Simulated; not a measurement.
# Tm4As4Te4, r2SCAN: a self-consistent calculation at fixed positions

Program: an electronic-structure code (development build), plane waves with its own PAW datasets. The cell is a known structure type with other elements put in, then strained and with its atoms displaced. It was generated, and needn't be a real material.

## Input

Lengths are in Å, energies in eV and positions fractional. Keys for the starting density, mixing and convergence are left out.

```yaml
crystal:
  lattice:
    - [7.730439, 0.045638, 0.080072]
    - [0.024559, 4.067097, 0.046051]
    - [0.104879, 0.112091, 10.159998]
  atoms:
    - { symbol: Tm, position: [0.245938, 0.265452, 0.347044] }
    - { symbol: Tm, position: [0.272964, 0.724461, 0.847631] }
    - { symbol: Tm, position: [0.732987, 0.264007, 0.164072] }
    - { symbol: Tm, position: [0.754366, 0.724171, 0.659832] }
    - { symbol: As, position: [0.100628, 0.277282, 0.041895] }
    - { symbol: As, position: [0.391115, 0.769469, 0.540722] }
    - { symbol: As, position: [0.585048, 0.281961, 0.458695] }
    - { symbol: As, position: [0.90062, 0.733988, 0.956696] }
    - { symbol: Te, position: [0.085487, 0.228272, 0.638753] }
    - { symbol: Te, position: [0.420584, 0.766682, 0.148973] }
    - { symbol: Te, position: [0.587574, 0.270006, 0.84845] }
    - { symbol: Te, position: [0.913614, 0.736567, 0.35257] }
kpoints:
  mp_grid: { grid: [3, 5, 2], shift: [0.0, 0.0, 0.0] }
magnetization:
  spin_polarized: false
scf:
  occupations: { method: fermi_dirac, width: 0.0867 }
  lower_state_search: standard
hamiltonian:
  pseudopotentials: { kind: paw }
  xc: r2scan
basis:
  ecutwfc: 500
```

## Result

- Free energy: -99138.6261 eV per cell, -8261.5522 eV per atom (its zero depends on the PAW datasets)
- Energy extrapolated to zero smearing: -99138.1003 eV per cell
- Valence electrons: 216
- k-points at the start of the run: 16
- Spin: not polarised

Electrons near each atom are the smooth valence density's integral over a sphere (radii in Å: Tm 1.40, As 1.40, Te 1.40). The spheres may overlap, only waves up to 11 Å⁻¹ are summed, and the values aren't ionic charges.

| Atom | Electrons |
|---|---|
| Tm 1 | 20.80 |
| Tm 2 | 20.75 |
| Tm 3 | 20.76 |
| Tm 4 | 20.78 |
| As 5 | 13.93 |
| As 6 | 13.99 |
| As 7 | 13.98 |
| As 8 | 13.94 |
| Te 9 | 14.15 |
| Te 10 | 14.22 |
| Te 11 | 14.21 |
| Te 12 | 14.16 |

Long-wave Fourier components of the smooth valence density, as its integral over the cell times exp(-iG·r), in electrons:

| h k l | d, Å | Re | Im |
|---|---|---|---|
| 0 0 1 | 10.156 | -1.59 | -0.67 |
| 1 0 0 | 7.729 | -4.68 | -0.98 |
| 1 0 1 | 6.212 | 9.52 | 1.32 |
| 1 0 -1 | 6.091 | 10.3 | 1.80 |
| 0 0 2 | 5.078 | -0.57 | 1.66 |
| 1 0 2 | 4.285 | 33.1 | -7.53 |
| 1 0 -2 | 4.205 | -27.1 | -5.37 |
| 0 1 0 | 4.066 | -13.0 | 0.03 |
| 2 0 0 | 3.864 | -32.8 | 1.99 |
| 0 1 1 | 3.804 | -37.2 | 1.24 |
| 0 1 -1 | 3.746 | 31.9 | 3.27 |
| 2 0 1 | 3.637 | 11.1 | -1.13 |
| 1 1 0 | 3.616 | -1.43 | -3.80 |
| 2 0 -1 | 3.587 | -10.6 | 0.92 |

This state isn't known to be the ground state.
